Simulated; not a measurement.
# AmP, PBE: a self-consistent calculation at fixed positions

Program: an electronic-structure code (development build), plane waves with its own PAW datasets. The cell matches entry 1008974 of the Crystallography Open Database, at 1.038 times its volume per atom.

## Input

Lengths are in Å, energies in eV and positions fractional. Keys for the starting density, mixing and convergence are left out.

```yaml
crystal:
  lattice:
    - [0.0, 2.891234, 2.891234]
    - [2.891234, 0.0, 2.891234]
    - [2.891234, 2.891234, 0.0]
  atoms:
    - { symbol: Am, position: [0.0, 0.0, 0.0] }
    - { symbol: P, position: [0.5, 0.5, 0.5] }
kpoints:
  mp_grid: { grid: [5, 5, 5], shift: [0.0, 0.0, 0.0] }
magnetization:
  spin_polarized: false
scf:
  occupations: { method: fermi_dirac }
  lower_state_search: "off"
hamiltonian:
  pseudopotentials: { kind: paw }
  xc: pbe
basis:
  ecutwfc: 420
```

## Result

- Free energy: -16369.5641 eV per cell, -8184.7821 eV per atom (its zero depends on the PAW datasets)
- Energy extrapolated to zero smearing: -16369.2513 eV per cell
- Valence electrons: 22
- k-points at the start of the run: 10
- Spin: not polarised

Electrons near each atom are the smooth valence density's integral over a sphere (radii in Å: Am 1.40, P 1.39). The spheres may overlap, only waves up to 11 Å⁻¹ are summed, and the values aren't ionic charges.

| Atom | Electrons |
|---|---|
| Am 1 | 14.27 |
| P 2 | 4.56 |

Long-wave Fourier components of the smooth valence density, as the integral over the cell of the density times exp(-iG·r), in electrons:

| h k l | d, Å | Re | Im |
|---|---|---|---|
| 0 0 1 | 3.338 | 7.30 | 0.00 |
| 0 1 0 | 3.338 | 7.30 | 0.00 |
| 1 0 0 | 3.338 | 7.30 | 0.00 |
| 1 1 1 | 3.338 | 7.30 | 0.00 |
| 0 1 1 | 2.891 | 9.80 | 0.00 |
| 1 0 1 | 2.891 | 9.80 | 0.00 |
| 1 1 0 | 2.891 | 9.80 | 0.00 |
| 0 1 -1 | 2.044 | 5.15 | 0.00 |
| 1 0 -1 | 2.044 | 5.15 | 0.00 |
| 1 1 2 | 2.044 | 5.15 | 0.00 |
| 1 2 1 | 2.044 | 5.15 | 0.00 |
| 1 -1 0 | 2.044 | 5.15 | 0.00 |
| 2 1 1 | 2.044 | 5.15 | 0.00 |
| 0 1 2 | 1.744 | 3.39 | 0.00 |

This state isn't known to be the ground state.
